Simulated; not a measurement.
# Sm3In, r2SCAN: a self-consistent calculation at fixed positions

Program: an electronic-structure code (development build), plane waves with its own PAW datasets. The cell is a known structure type with other elements put in, at an estimated volume. It was generated, and needn't be a real material.

## Input

Lengths are in Å, energies in eV and positions fractional. Keys for the starting density, mixing and convergence are left out.

```yaml
crystal:
  lattice:
    - [4.989753, 0.0, 0.0]
    - [0.0, 4.989753, 0.0]
    - [0.0, 0.0, 4.989753]
  atoms:
    - { symbol: Sm, position: [0.0, 0.5, 0.5] }
    - { symbol: Sm, position: [0.5, 0.0, 0.5] }
    - { symbol: Sm, position: [0.5, 0.5, 0.0] }
    - { symbol: In, position: [0.0, 0.0, 0.0] }
kpoints:
  mp_grid: { grid: [4, 4, 4], shift: [0.0, 0.0, 0.0] }
magnetization:
  spin_polarized: false
scf:
  occupations: { method: fermi_dirac, width: 0.0488 }
  lower_state_search: standard
hamiltonian:
  pseudopotentials: { kind: paw }
  xc: r2scan
basis:
  ecutwfc: 500
```

## Result

- Free energy: -30372.3575 eV per cell, -7593.0894 eV per atom (its zero depends on the PAW datasets)
- Energy extrapolated to zero smearing: -30372.3042 eV per cell
- Valence electrons: 61
- k-points at the start of the run: 36 (the crystal's symmetry wasn't imposed)
- Spin: not polarised

Electrons near each atom are the smooth valence density's integral over a sphere (radii in Å: Sm 1.40, In 1.40). The spheres may overlap, only waves up to 11 Å⁻¹ are summed, and the values aren't ionic charges.

| Atom | Electrons |
|---|---|
| Sm 1 | 13.73 |
| Sm 2 | 13.73 |
| Sm 3 | 13.73 |
| In 4 | 11.50 |

Long-wave Fourier components of the smooth valence density, as its integral over the cell times exp(-iG·r), in electrons:

| h k l | d, Å | Re | Im |
|---|---|---|---|
| 0 0 1 | 4.990 | -1.84 | 0.00 |
| 0 1 0 | 4.990 | -1.84 | 0.00 |
| 1 0 0 | 4.990 | -1.84 | 0.00 |
| 0 1 1 | 3.528 | -1.20 | 0.00 |
| 0 1 -1 | 3.528 | -1.20 | 0.00 |
| 1 0 1 | 3.528 | -1.20 | 0.00 |
| 1 0 -1 | 3.528 | -1.20 | 0.00 |
| 1 1 0 | 3.528 | -1.20 | 0.00 |
| 1 -1 0 | 3.528 | -1.20 | 0.00 |
| 1 1 1 | 2.881 | 32.1 | 0.00 |
| 1 1 -1 | 2.881 | 32.1 | 0.00 |
| 1 -1 1 | 2.881 | 32.1 | 0.00 |
| 1 -1 -1 | 2.881 | 32.1 | 0.00 |
| 0 0 2 | 2.495 | 27.7 | 0.00 |

This state isn't known to be the ground state.
